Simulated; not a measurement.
# Tm2Ba2Ge2H2CdN2Cl2, PBE: a self-consistent calculation at fixed positions

Program: an electronic-structure code (development build), plane waves with its own PAW datasets. The cell is a stack of two films. It was generated, and needn't be a real material.

## Input

Lengths are in Å, energies in eV and positions fractional. Keys for the starting density, mixing and convergence are left out.

```yaml
crystal:
  lattice:
    - [4.292149, -0.015891, -0.032931]
    - [0.021117, -5.873404, 0.090311]
    - [-0.114227, -0.23573, 15.216352]
  atoms:
    - { symbol: Tm, position: [0.277864, 0.907289, 0.046672] }
    - { symbol: Tm, position: [0.791824, 0.908182, 0.318291] }
    - { symbol: Ba, position: [0.790361, 0.359243, 0.135507] }
    - { symbol: Ba, position: [0.287886, 0.352533, 0.405552] }
    - { symbol: Ge, position: [0.276614, 0.807203, 0.227311] }
    - { symbol: Ge, position: [0.792544, 0.7984, 0.49994] }
    - { symbol: H, position: [0.293431, 0.238634, 0.045449] }
    - { symbol: H, position: [0.789088, 0.239994, 0.316896] }
    - { symbol: Cd, position: [0.574209, 0.874949, 0.776785] }
    - { symbol: "N", position: [0.582532, 0.613717, 0.872035] }
    - { symbol: "N", position: [0.583307, 0.127913, 0.676254] }
    - { symbol: Cl, position: [0.084752, 0.099089, 0.860006] }
    - { symbol: Cl, position: [0.082909, 0.660796, 0.688518] }
kpoints:
  mp_grid: { grid: [4, 3, 2], shift: [0.0, 0.0, 0.5] }
magnetization:
  spin_polarized: false
scf:
  occupations: { method: fermi_dirac }
  lower_state_search: "off"
hamiltonian:
  pseudopotentials: { kind: paw }
  xc: pbe
total_charge: 1
basis:
  ecutwfc: 420
```

## Result

- Free energy: -57522.5460 eV per cell, -4424.8112 eV per atom (its zero depends on the PAW datasets)
- Energy extrapolated to zero smearing: -57521.9185 eV per cell
- Valence electrons: 139
- k-points at the start of the run: 12
- Spin: not polarised

Electrons near each atom are the smooth valence density's integral over a sphere (radii in Å: Tm 1.40, Ba 1.40, Ge 1.40, H 0.66, Cd 1.40, N 1.02, Cl 1.28). The spheres may overlap, only waves up to 11 Å⁻¹ are summed, and the values aren't ionic charges.

| Atom | Electrons |
|---|---|
| Tm 1 | 20.79 |
| Tm 2 | 21.04 |
| Ba 3 | 7.35 |
| Ba 4 | 7.34 |
| Ge 5 | 13.00 |
| Ge 6 | 12.38 |
| H 7 | 0.68 |
| H 8 | 0.69 |
| Cd 9 | 18.78 |
| N 10 | 4.25 |
| N 11 | 4.20 |
| Cl 12 | 6.07 |
| Cl 13 | 6.00 |

Long-wave Fourier components of the smooth valence density, as its integral over the cell times exp(-iG·r), in electrons:

| h k l | d, Å | Re | Im |
|---|---|---|---|
| 0 0 1 | 15.210 | 5.62 | -15.2 |
| 0 0 2 | 7.605 | -20.2 | 9.26 |
| 0 1 0 | 5.871 | 47.2 | 46.3 |
| 0 1 1 | 5.535 | 12.2 | -7.93 |
| 0 1 -1 | 5.421 | 5.49 | 3.80 |
| 0 0 3 | 5.070 | 4.67 | -20.9 |
| 0 1 2 | 4.718 | -12.0 | -4.01 |
| 0 1 -2 | 4.579 | -8.04 | -17.9 |
| 1 0 0 | 4.292 | -10.0 | 5.30 |
| 1 0 -1 | 4.147 | -4.04 | -15.2 |
| 1 0 1 | 4.114 | -13.6 | -43.8 |
| 0 1 3 | 3.897 | 14.3 | -10.5 |
| 0 0 4 | 3.802 | 18.7 | -27.7 |
| 0 1 -3 | 3.780 | 15.4 | 5.98 |

This state isn't known to be the ground state.
